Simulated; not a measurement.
# TiNaS2, r2SCAN: a self-consistent calculation at fixed positions

Program: an electronic-structure code (development build), plane waves with its own PAW datasets. The cell matches entry 1538532 of the Crystallography Open Database, at 1.008 times its volume per atom.

## Input

Lengths are in Å, energies in eV and positions fractional. Keys for the starting density, mixing and convergence are left out.

```yaml
crystal:
  lattice:
    - [1.739414, 3.012752, 0.0]
    - [-1.739414, 3.012752, 0.0]
    - [-1.739414, 1.004247, 6.879436]
  atoms:
    - { symbol: Ti, position: [0.0, 0.0, 0.0] }
    - { symbol: Na, position: [0.5, 0.0, 0.5] }
    - { symbol: S, position: [0.274, 0.452, 0.822] }
    - { symbol: S, position: [0.726, 0.548, 0.178] }
kpoints:
  mp_grid: { grid: [6, 6, 3], shift: [0.0, 0.5, 0.5] }
magnetization:
  spin_polarized: false
scf:
  occupations: { method: fermi_dirac, width: 0.0601 }
  lower_state_search: "off"
hamiltonian:
  pseudopotentials: { kind: paw }
  xc: r2scan
basis:
  ecutwfc: 500
```

## Result

- Free energy: -5810.1949 eV per cell, -1452.5487 eV per atom (its zero depends on the PAW datasets)
- Energy extrapolated to zero smearing: -5810.1779 eV per cell
- Valence electrons: 33
- k-points at the start of the run: 33
- Spin: not polarised

Electrons near each atom are the smooth valence density's integral over a sphere (radii in Å: Ti 1.40, Na 1.40, S 1.32). The spheres may overlap, only waves up to 11 Å⁻¹ are summed, and the values aren't ionic charges.

| Atom | Electrons |
|---|---|
| Ti 1 | 11.38 |
| Na 2 | 8.23 |
| S 3 | 5.62 |
| S 4 | 5.62 |

Long-wave Fourier components of the smooth valence density, as its integral over the cell times exp(-iG·r), in electrons:

| h k l | d, Å | Re | Im |
|---|---|---|---|
| 0 0 1 | 6.879 | 6.97 | 0.00 |
| 0 0 2 | 3.440 | 10.8 | 0.00 |
| 0 1 1 | 2.981 | -0.18 | 0.00 |
| 1 0 0 | 2.981 | -0.18 | 0.00 |
| 1 1 0 | 2.981 | -0.18 | 0.00 |
| 0 1 0 | 2.892 | 8.80 | 0.00 |
| 1 0 -1 | 2.892 | 8.81 | 0.00 |
| 1 1 1 | 2.892 | 8.81 | 0.00 |
| 1 0 1 | 2.602 | 16.0 | 0.00 |
| 0 1 2 | 2.602 | 16.0 | 0.00 |
| 1 1 -1 | 2.602 | 16.0 | 0.00 |
| 1 1 2 | 2.433 | -2.33 | 0.00 |
| 0 1 -1 | 2.433 | -2.34 | 0.00 |
| 1 0 -2 | 2.433 | -2.33 | 0.00 |

This state isn't known to be the ground state.
